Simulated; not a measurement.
# Lu2Si3Ru4, a composed functional: a self-consistent calculation at fixed positions

Program: an electronic-structure code (development build), plane waves with its own PAW datasets. The cell is a crystal's, with a point defect. It was generated, and needn't be a real material.

## Input

Lengths are in Å, energies in eV and positions fractional. Keys for the starting density, mixing and convergence are left out.

```yaml
crystal:
  lattice:
    - [-2.059797, 6.229304, 4.702843]
    - [4.184762, 0.002715, 0.024946]
    - [2.065228, 2.152558, -4.800378]
  atoms:
    - { symbol: Lu, position: [0.034553, 0.013981, 0.997802] }
    - { symbol: Lu, position: [0.505178, 0.020988, 0.433365] }
    - { symbol: Si, position: [0.211964, 0.386853, 0.42738] }
    - { symbol: Si, position: [0.727149, 0.406814, 0.911643] }
    - { symbol: Si, position: [0.294517, 0.625494, 0.052419] }
    - { symbol: Ru, position: [0.398596, 0.216106, 0.873124] }
    - { symbol: Ru, position: [0.855117, 0.174562, 0.404808] }
    - { symbol: Ru, position: [0.097566, 0.681828, 0.581279] }
    - { symbol: Ru, position: [0.60998, 0.711778, 0.136832] }
kpoints:
  mp_grid: { grid: [3, 5, 4], shift: [0.5, 0.0, 0.5] }
magnetization:
  spin_polarized: false
scf:
  occupations: { method: fermi_dirac }
  lower_state_search: "off"
hamiltonian:
  pseudopotentials: { kind: paw }
  xc:
    exchange: { pbe: { weight: 1.0, kappa: 0.595, mu: 0.1385 } }
    correlation: lyp
basis:
  ecutwfc: 420
```

## Result

- Free energy: -54335.5793 eV per cell, -6037.2866 eV per atom (its zero depends on the PAW datasets)
- Energy extrapolated to zero smearing: -54335.4400 eV per cell
- Valence electrons: 126
- k-points at the start of the run: 30
- Spin: not polarised

Electrons near each atom are the smooth valence density's integral over a sphere (radii in Å: Lu 1.40, Si 1.40, Ru 1.40). The spheres may overlap, only waves up to 11 Å⁻¹ are summed, and the values aren't ionic charges.

| Atom | Electrons |
|---|---|
| Lu 1 | 22.86 |
| Lu 2 | 22.95 |
| Si 3 | 3.88 |
| Si 4 | 3.22 |
| Si 5 | 3.94 |
| Ru 6 | 15.28 |
| Ru 7 | 14.96 |
| Ru 8 | 15.16 |
| Ru 9 | 15.15 |

Long-wave Fourier components of the smooth valence density, as its integral over the cell times exp(-iG·r), in electrons:

| h k l | d, Å | Re | Im |
|---|---|---|---|
| 1 0 0 | 7.612 | -3.26 | -3.59 |
| 0 0 1 | 5.136 | -0.47 | -10.7 |
| 1 0 -1 | 4.787 | -9.97 | -14.6 |
| 1 0 1 | 3.872 | 26.0 | 3.69 |
| 0 1 0 | 3.851 | 34.5 | -5.01 |
| 1 -1 -1 | 3.818 | 33.8 | -10.4 |
| 2 0 0 | 3.806 | 38.5 | -9.77 |
| 1 -1 0 | 3.687 | -1.75 | -1.87 |
| 0 1 1 | 3.676 | 5.30 | -7.92 |
| 2 0 -1 | 3.453 | 6.07 | -2.04 |
| 1 1 0 | 3.231 | 0.12 | 3.74 |
| 2 -1 -1 | 3.199 | 7.45 | -0.41 |
| 1 1 1 | 2.963 | 2.30 | -15.4 |
| 2 -1 0 | 2.959 | -0.65 | 3.18 |

This state isn't known to be the ground state.
